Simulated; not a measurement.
# La3Mg3Tl3, a composed functional: a self-consistent calculation at fixed positions

Program: an electronic-structure code (development build), plane waves with its own PAW datasets. The cell is a known structure type with other elements put in, at an estimated volume, with no exact symmetry. It was generated, and needn't be a real material.

## Input

Lengths are in Å, energies in eV and positions fractional. Keys for the starting density, mixing and convergence are left out.

```yaml
crystal:
  lattice:
    - [7.80099281, -0.04647773, -0.18334403]
    - [-3.940748, 6.94909082, 0.09241332]
    - [-0.11213276, 0.00052404, 4.81688866]
  atoms:
    - { symbol: La, position: [0.420195, 0.009574, 0.026799] }
    - { symbol: La, position: [0.575596, 0.573816, 0.993067] }
    - { symbol: La, position: [0.007211, 0.435081, 0.008583] }
    - { symbol: Mg, position: [0.748298, 0.995468, 0.499408] }
    - { symbol: Mg, position: [0.253584, 0.261327, 0.511223] }
    - { symbol: Mg, position: [0.985922, 0.746141, 0.488825] }
    - { symbol: Tl, position: [0.006705, 0.012482, 0.983278] }
    - { symbol: Tl, position: [0.650352, 0.330204, 0.480887] }
    - { symbol: Tl, position: [0.341555, 0.68545, 0.490547] }
kpoints:
  mp_grid: { grid: [3, 3, 4], shift: [0.5, 0.0, 0.0] }
magnetization:
  spin_polarized: false
scf:
  occupations: { method: methfessel_paxton, width: 0.0588 }
  lower_state_search: "off"
hamiltonian:
  pseudopotentials: { kind: paw }
  xc: { exchange: r2scan, correlation: pbe }
basis:
  ecutwfc: 500
```

## Result

- Free energy: -58945.1864 eV per cell, -6549.4652 eV per atom (its zero depends on the PAW datasets)
- Energy extrapolated to zero smearing: -58945.1867 eV per cell
- Valence electrons: 102
- k-points at the start of the run: 19
- Spin: not polarised

Electrons near each atom are the smooth valence density's integral over a sphere (radii in Å: La 1.40, Mg 1.40, Tl 1.40). The spheres may overlap, only waves up to 11 Å⁻¹ are summed, and the values aren't ionic charges.

| Atom | Electrons |
|---|---|
| La 1 | 8.16 |
| La 2 | 8.15 |
| La 3 | 8.12 |
| Mg 4 | 8.84 |
| Mg 5 | 8.86 |
| Mg 6 | 8.83 |
| Tl 7 | 11.42 |
| Tl 8 | 11.50 |
| Tl 9 | 11.49 |

Long-wave Fourier components of the smooth valence density, as its integral over the cell times exp(-iG·r), in electrons:

| h k l | d, Å | Re | Im |
|---|---|---|---|
| 0 1 0 | 6.926 | 2.43 | -0.20 |
| 1 -1 0 | 6.827 | 3.47 | -0.89 |
| 1 0 0 | 6.759 | 0.52 | -0.60 |
| 0 0 1 | 4.813 | -14.3 | -2.07 |
| 1 -1 -1 | 4.012 | 6.46 | -3.72 |
| 1 0 -1 | 3.998 | 6.52 | -2.80 |
| 1 -2 0 | 3.993 | 12.1 | 8.38 |
| 0 1 -1 | 3.953 | 4.32 | -2.10 |
| 1 1 0 | 3.952 | 10.4 | 5.85 |
| 0 1 1 | 3.952 | 5.20 | -0.72 |
| 2 -1 0 | 3.897 | 12.7 | -3.52 |
| 1 -1 1 | 3.860 | 3.25 | 3.44 |
| 1 0 1 | 3.847 | 7.25 | 0.41 |
| 0 2 0 | 3.463 | 1.70 | -0.09 |

This state isn't known to be the ground state.
